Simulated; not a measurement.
# Rb3F6V, r2SCAN: a self-consistent calculation at fixed positions

Program: an electronic-structure code (development build), plane waves with its own PAW datasets. The cell is a known structure type with other elements put in, then strained and with its atoms displaced. It was generated, and needn't be a real material.

## Input

Lengths are in Å, energies in eV and positions fractional. Keys for the starting density, mixing and convergence are left out.

```yaml
crystal:
  lattice:
    - [-0.03383, 4.290799, 4.521643]
    - [4.49582, 0.115976, 4.371837]
    - [4.554304, 4.199477, 0.057492]
  atoms:
    - { symbol: Rb, position: [0.240821, 0.252835, 0.260926] }
    - { symbol: Rb, position: [0.746282, 0.753274, 0.754984] }
    - { symbol: Rb, position: [0.489931, 0.499464, 0.500898] }
    - { symbol: F, position: [0.774088, 0.219191, 0.214361] }
    - { symbol: F, position: [0.219057, 0.784296, 0.214663] }
    - { symbol: F, position: [0.225259, 0.782115, 0.776326] }
    - { symbol: F, position: [0.783055, 0.211665, 0.784724] }
    - { symbol: F, position: [0.223759, 0.219272, 0.784928] }
    - { symbol: F, position: [0.780509, 0.774376, 0.229647] }
    - { symbol: V, position: [0.008358, 0.000416, 0.997805] }
kpoints:
  mp_grid: { grid: [4, 4, 4], shift: [0.0, 0.5, 0.0] }
magnetization:
  spin_polarized: false
scf:
  occupations: { method: fermi_dirac, width: 0.1412 }
  lower_state_search: "off"
hamiltonian:
  pseudopotentials: { kind: paw }
  xc: r2scan
total_charge: 2
basis:
  ecutwfc: 500
```

## Result

- Free energy: -17632.6619 eV per cell, -1763.2662 eV per atom (its zero depends on the PAW datasets)
- Energy extrapolated to zero smearing: -17632.6613 eV per cell
- Valence electrons: 80
- k-points at the start of the run: 32
- Spin: not polarised

Electrons near each atom are the smooth valence density's integral over a sphere (radii in Å: Rb 1.40, F 0.96, V 1.40). The spheres may overlap, only waves up to 11 Å⁻¹ are summed, and the values aren't ionic charges.

| Atom | Electrons |
|---|---|
| Rb 1 | 7.41 |
| Rb 2 | 7.41 |
| Rb 3 | 7.57 |
| F 4 | 6.63 |
| F 5 | 6.70 |
| F 6 | 6.63 |
| F 7 | 6.67 |
| F 8 | 6.65 |
| F 9 | 6.63 |
| V 10 | 12.89 |

Long-wave Fourier components of the smooth valence density, as its integral over the cell times exp(-iG·r), in electrons:

| h k l | d, Å | Re | Im |
|---|---|---|---|
| 1 0 0 | 5.158 | 10.8 | -0.94 |
| 1 1 1 | 5.111 | 11.6 | -0.76 |
| 0 0 1 | 5.009 | 11.0 | 0.16 |
| 0 1 0 | 4.924 | 11.4 | 0.03 |
| 0 1 1 | 4.541 | 17.4 | 0.51 |
| 1 1 0 | 4.413 | 17.1 | -0.41 |
| 1 0 1 | 4.184 | 17.3 | -0.21 |
| 1 0 -1 | 3.198 | 11.8 | 0.44 |
| 1 2 1 | 3.132 | 11.9 | -0.29 |
| 2 1 1 | 3.112 | 11.6 | 0.76 |
| 1 1 2 | 3.087 | 12.0 | -2.27 |
| 1 -1 0 | 3.067 | 11.6 | 0.13 |
| 0 1 -1 | 2.966 | 11.2 | -0.98 |
| 1 -1 -1 | 2.733 | 2.06 | -0.63 |

This state isn't known to be the ground state.
